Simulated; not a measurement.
# Cu2W4O8, a composed functional: a self-consistent calculation at fixed positions

Program: an electronic-structure code (development build), plane waves with its own PAW datasets. The cell is a known structure type with other elements put in, then strained and with its atoms displaced. It was generated, and needn't be a real material.

## Input

Lengths are in Å, energies in eV and positions fractional. Keys for the starting density, mixing and convergence are left out.

```yaml
crystal:
  lattice:
    - [0.040797, 4.523903, 4.4306]
    - [4.44422, 0.073284, 4.398113]
    - [4.509722, 4.556917, 0.007783]
  atoms:
    - { symbol: Cu, position: [0.984631, 0.038218, 0.973616] }
    - { symbol: Cu, position: [0.247914, 0.248128, 0.273612] }
    - { symbol: W, position: [0.646231, 0.626241, 0.63232] }
    - { symbol: W, position: [0.130556, 0.647642, 0.608656] }
    - { symbol: W, position: [0.63291, 0.605863, 0.137935] }
    - { symbol: W, position: [0.611558, 0.137108, 0.599443] }
    - { symbol: O, position: [0.404216, 0.383546, 0.389193] }
    - { symbol: O, position: [0.380237, 0.909791, 0.848595] }
    - { symbol: O, position: [0.386246, 0.368665, 0.852742] }
    - { symbol: O, position: [0.869106, 0.419201, 0.875036] }
    - { symbol: O, position: [0.853674, 0.387738, 0.380332] }
    - { symbol: O, position: [0.848287, 0.834475, 0.893572] }
    - { symbol: O, position: [0.38259, 0.841297, 0.388107] }
    - { symbol: O, position: [0.855738, 0.885811, 0.401598] }
kpoints:
  mp_grid: { grid: [4, 4, 4], shift: [0.5, 0.0, 0.0] }
magnetization:
  spin_polarized: false
scf:
  occupations: { method: gaussian, width: 0.1747 }
  lower_state_search: "off"
hamiltonian:
  pseudopotentials: { kind: paw }
  xc: { exchange: { rpw86: 0.81, b88: 0.19 }, correlation: pbe }
basis:
  ecutwfc: 420
```

## Result

- Free energy: -59677.2582 eV per cell, -4262.6613 eV per atom (its zero depends on the PAW datasets)
- Energy extrapolated to zero smearing: -59677.1719 eV per cell
- Valence electrons: 142
- k-points at the start of the run: 32
- Spin: not polarised

Electrons near each atom are the smooth valence density's integral over a sphere (radii in Å: Cu 1.40, W 1.40, O 0.95). The spheres may overlap, only waves up to 11 Å⁻¹ are summed, and the values aren't ionic charges.

| Atom | Electrons |
|---|---|
| Cu 1 | 18.51 |
| Cu 2 | 18.44 |
| W 3 | 12.38 |
| W 4 | 12.52 |
| W 5 | 12.77 |
| W 6 | 12.84 |
| O 7 | 5.87 |
| O 8 | 5.67 |
| O 9 | 5.62 |
| O 10 | 5.79 |
| O 11 | 5.71 |
| O 12 | 5.73 |
| O 13 | 5.75 |
| O 14 | 5.75 |

Long-wave Fourier components of the smooth valence density, as its integral over the cell times exp(-iG·r), in electrons:

| h k l | d, Å | Re | Im |
|---|---|---|---|
| 1 1 1 | 5.192 | 0.95 | -4.75 |
| 0 0 1 | 5.180 | -5.26 | 0.96 |
| 1 0 0 | 5.130 | -0.48 | 3.15 |
| 0 1 0 | 5.080 | -0.87 | -4.44 |
| 1 0 1 | 4.503 | 3.82 | 6.67 |
| 0 1 1 | 4.456 | -2.23 | 1.26 |
| 1 1 0 | 4.410 | -1.67 | -3.05 |
| 1 1 2 | 3.205 | 29.5 | 4.48 |
| 2 1 1 | 3.165 | 30.8 | 4.28 |
| 1 0 -1 | 3.143 | 29.7 | 1.89 |
| 0 1 -1 | 3.136 | 28.2 | -4.99 |
| 1 -1 0 | 3.130 | 29.2 | -2.06 |
| 1 2 1 | 3.126 | 30.6 | -6.40 |
| 2 1 2 | 2.731 | 16.3 | -25.4 |

This state isn't known to be the ground state.
